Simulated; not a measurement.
# BaAlSiH, a composed functional: a self-consistent calculation at fixed positions

Program: an electronic-structure code (development build), plane waves with its own PAW datasets. The cell is a known structure type with other elements put in, at an estimated volume. It was generated, and needn't be a real material.

## Input

Lengths are in Å, energies in eV and positions fractional. Keys for the starting density, mixing and convergence are left out.

```yaml
crystal:
  lattice:
    - [2.158671, 3.738925, 0.0]
    - [-2.158671, 3.738925, 0.0]
    - [0.0, 0.0, 5.183047]
  atoms:
    - { symbol: Ba, position: [0.0, 0.0, 0.0] }
    - { symbol: Al, position: [0.66667, 0.66666, 0.5395] }
    - { symbol: Si, position: [0.33333, 0.33334, 0.4551] }
    - { symbol: H, position: [0.66667, 0.66666, 0.8703] }
kpoints:
  mp_grid: { grid: [3, 3, 2], shift: [0, 0, 0] }
magnetization:
  spin_polarized: false
scf:
  occupations: { method: fermi_dirac, width: 0.0353 }
hamiltonian:
  pseudopotentials: { kind: paw }
  xc:
    exchange: pbe
    correlation: pbe
    exx: { coeff: 0.425, omega: 0.257 }
basis:
  ecutwfc: 420
```

## Result

The hybrid ran on the mesh above. Its free energy and density were then corrected to a 5×5×4 mesh, by adding the change that a PBE run showed between the two meshes.

- Free energy: -7150.4958 eV per cell, -1787.6240 eV per atom (its zero depends on the PAW datasets)
- Valence electrons: 18
- k-points at the start of the run: 6
- Spin: not polarised

Electrons near each atom are the smooth valence density's integral over a sphere (radii in Å: Ba 1.40, Al 1.40, Si 1.40, H 0.66). The spheres may overlap, only waves up to 11 Å⁻¹ are summed, and the values aren't ionic charges.

| Atom | Electrons |
|---|---|
| Ba 1 | 7.37 |
| Al 2 | 2.20 |
| Si 3 | 3.32 |
| H 4 | 0.70 |

Long-wave Fourier components of the smooth valence density, as its integral over the cell times exp(-iG·r), in electrons:

| h k l | d, Å | Re | Im |
|---|---|---|---|
| 0 0 1 | 5.183 | 2.96 | 0.34 |
| 0 1 0 | 3.739 | 2.89 | -0.05 |
| 1 0 0 | 3.739 | 2.89 | -0.05 |
| 1 1 0 | 3.739 | 2.89 | 0.05 |
| 0 1 1 | 3.032 | 3.11 | 0.78 |
| 0 1 -1 | 3.032 | 4.91 | 1.16 |
| 1 0 1 | 3.032 | 3.11 | 0.78 |
| 1 0 -1 | 3.032 | 4.91 | 1.16 |
| 1 1 1 | 3.032 | 4.91 | -1.16 |
| 1 1 -1 | 3.032 | 3.11 | -0.78 |
| 0 0 2 | 2.591 | 3.04 | 0.91 |
| 1 2 0 | 2.159 | 1.92 | 0.00 |
| 1 -1 0 | 2.159 | 1.92 | 0.00 |
| 2 1 0 | 2.159 | 1.92 | 0.00 |

This state isn't known to be the ground state.
